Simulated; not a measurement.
# F6KVCs, r2SCAN: a self-consistent calculation at fixed positions

Program: an electronic-structure code (development build), plane waves with its own PAW datasets. The cell is a crystal's, with a point defect. It was generated, and needn't be a real material.

## Input

Lengths are in Å, energies in eV and positions fractional. Keys for the starting density, mixing and convergence are left out.

```yaml
crystal:
  lattice:
    - [0.079939, 4.466817, 4.515093]
    - [4.558124, 0.065643, 4.529389]
    - [4.614728, 4.537717, 0.009039]
  atoms:
    - { symbol: F, position: [0.796272, 0.215254, 0.189684] }
    - { symbol: F, position: [0.19964, 0.806217, 0.198651] }
    - { symbol: F, position: [0.215455, 0.734062, 0.818407] }
    - { symbol: F, position: [0.776889, 0.244316, 0.798774] }
    - { symbol: F, position: [0.195149, 0.25808, 0.789148] }
    - { symbol: F, position: [0.713102, 0.801007, 0.224692] }
    - { symbol: K, position: [0.497277, 0.513794, 0.494466] }
    - { symbol: V, position: [0.027724, 0.998699, 0.96598], spin: 2.0 }
    - { symbol: Cs, position: [0.280267, 0.231122, 0.270635] }
kpoints:
  mp_grid: { grid: [4, 4, 4], shift: [0.5, 0.5, 0.5] }
magnetization:
  spin_polarized: true
scf:
  occupations: { method: fermi_dirac }
hamiltonian:
  pseudopotentials: { kind: paw }
  xc: r2scan
basis:
  ecutwfc: 500
```

## Result

- Free energy: -15013.6015 eV per cell, -1668.1779 eV per atom (its zero depends on the PAW datasets)
- Energy extrapolated to zero smearing: -15013.5980 eV per cell
- Valence electrons: 73
- k-points at the start of the run: 32
- Spin: collinear
- Total spin moment of the cell: about 1.0 μB

Electrons near each atom are the smooth valence density's integral over a sphere (radii in Å: F 0.96, K 1.40, V 1.40, Cs 1.40). The spheres may overlap, only waves up to 11 Å⁻¹ are summed, and the values aren't ionic charges. The spin moments are the program's own, from other spheres that don't overlap.

| Atom | Electrons | Spin moment, μB |
|---|---|---|
| F 1 | 6.69 | 0.00 |
| F 2 | 6.72 | -0.01 |
| F 3 | 6.71 | 0.00 |
| F 4 | 6.70 | -0.02 |
| F 5 | 6.69 | 0.01 |
| F 6 | 6.69 | -0.01 |
| K 7 | 7.91 | 0.00 |
| V 8 | 12.71 | 0.80 |
| Cs 9 | 6.70 | 0.00 |

Long-wave Fourier components of the smooth valence density, as its integral over the cell times exp(-iG·r), in electrons:

| h k l | d, Å | Re | Im |
|---|---|---|---|
| 1 1 1 | 5.268 | 11.8 | 6.53 |
| 0 0 1 | 5.254 | 14.3 | -4.30 |
| 0 1 0 | 5.167 | 9.12 | -5.78 |
| 1 0 0 | 5.145 | 9.27 | -7.20 |
| 0 1 1 | 4.545 | 24.7 | -4.49 |
| 1 1 0 | 4.518 | 23.6 | -2.58 |
| 1 0 1 | 4.468 | 25.7 | 3.83 |
| 1 1 2 | 3.236 | 9.78 | 1.13 |
| 1 2 1 | 3.212 | 6.06 | -4.46 |
| 1 0 -1 | 3.196 | 8.29 | -6.16 |
| 0 1 -1 | 3.179 | 6.80 | 3.64 |
| 2 1 1 | 3.175 | 8.03 | -5.60 |
| 1 -1 0 | 3.139 | 6.17 | 2.98 |
| 1 2 2 | 2.762 | -0.40 | -2.45 |

This state isn't known to be the ground state.
